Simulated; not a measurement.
# Ti2N2Br2, a composed functional: a self-consistent calculation at fixed positions

Program: an electronic-structure code (development build), plane waves with its own PAW datasets. The cell is strained, with displaced atoms. It was generated, and needn't be a real material.

## Input

Lengths are in Å, energies in eV and positions fractional. Keys for the starting density, mixing and convergence are left out.

```yaml
crystal:
  lattice:
    - [3.83943, 0.003051, 0.000542]
    - [0.002602, 3.27033, 0.002707]
    - [0.00115, 0.006736, 8.153935]
  atoms:
    - { symbol: Ti, position: [0.978513, 0.512222, 0.078385], spin: 1.0 }
    - { symbol: Ti, position: [0.513567, 0.983096, 0.916966], spin: 1.0 }
    - { symbol: "N", position: [0.98549, 0.989686, 0.936762], spin: 0.0 }
    - { symbol: "N", position: [0.496375, 0.489353, 0.029401], spin: 0.0 }
    - { symbol: Br, position: [0.985776, 0.997177, 0.316941], spin: 0.0 }
    - { symbol: Br, position: [0.526179, 0.527204, 0.663122], spin: 0.0 }
kpoints:
  mp_grid: { grid: [3, 3, 1], shift: [0, 0, 0] }
magnetization:
  spin_polarized: true
scf:
  occupations: { method: fermi_dirac }
hamiltonian:
  pseudopotentials: { kind: paw }
  xc: { exchange: pbesol, correlation: pbesol, exx: { coeff: 0.325 } }
basis:
  ecutwfc: 420
```

## Result

The hybrid ran on the mesh above. Its free energy and density were then corrected to a 5×6×3 mesh, by adding the change that a PBEsol run showed between the two meshes.

- Free energy: -11248.2285 eV per cell, -1874.7047 eV per atom (its zero depends on the PAW datasets)
- Valence electrons: 48
- k-points at the start of the run: 5
- Spin: collinear, with every site's spin moment under 0.01 μB

Electrons near each atom are the smooth valence density's integral over a sphere (radii in Å: Ti 1.40, N 1.02, Br 1.40). The spheres may overlap, only waves up to 11 Å⁻¹ are summed, and the values aren't ionic charges.

| Atom | Electrons |
|---|---|
| Ti 1 | 11.77 |
| Ti 2 | 12.22 |
| N 3 | 5.15 |
| N 4 | 5.25 |
| Br 5 | 6.16 |
| Br 6 | 6.15 |

Long-wave Fourier components of the smooth valence density, as the integral over the cell of the density times exp(-iG·r), in electrons:

| h k l | d, Å | Re | Im |
|---|---|---|---|
| 0 0 1 | 8.154 | 22.4 | 0.96 |
| 0 0 2 | 4.077 | 11.0 | 1.05 |
| 1 0 0 | 3.839 | -0.07 | 3.20 |
| 1 0 1 | 3.474 | -0.01 | -10.3 |
| 1 0 -1 | 3.473 | 0.41 | 13.1 |
| 0 1 0 | 3.270 | 0.02 | 2.05 |
| 0 1 1 | 3.037 | -0.66 | 4.62 |
| 0 1 -1 | 3.034 | 0.63 | -2.89 |
| 1 0 2 | 2.796 | -0.81 | -3.36 |
| 1 0 -2 | 2.795 | -1.19 | 4.61 |
| 0 0 3 | 2.718 | 9.28 | 2.23 |
| 0 1 2 | 2.553 | -1.56 | 17.3 |
| 0 1 -2 | 2.549 | -1.30 | -16.5 |
| 1 1 0 | 2.492 | -2.70 | -0.16 |

This state isn't known to be the ground state. A hybrid can settle in a wrong state on a partly filled d or f shell, so these values are doubtful.
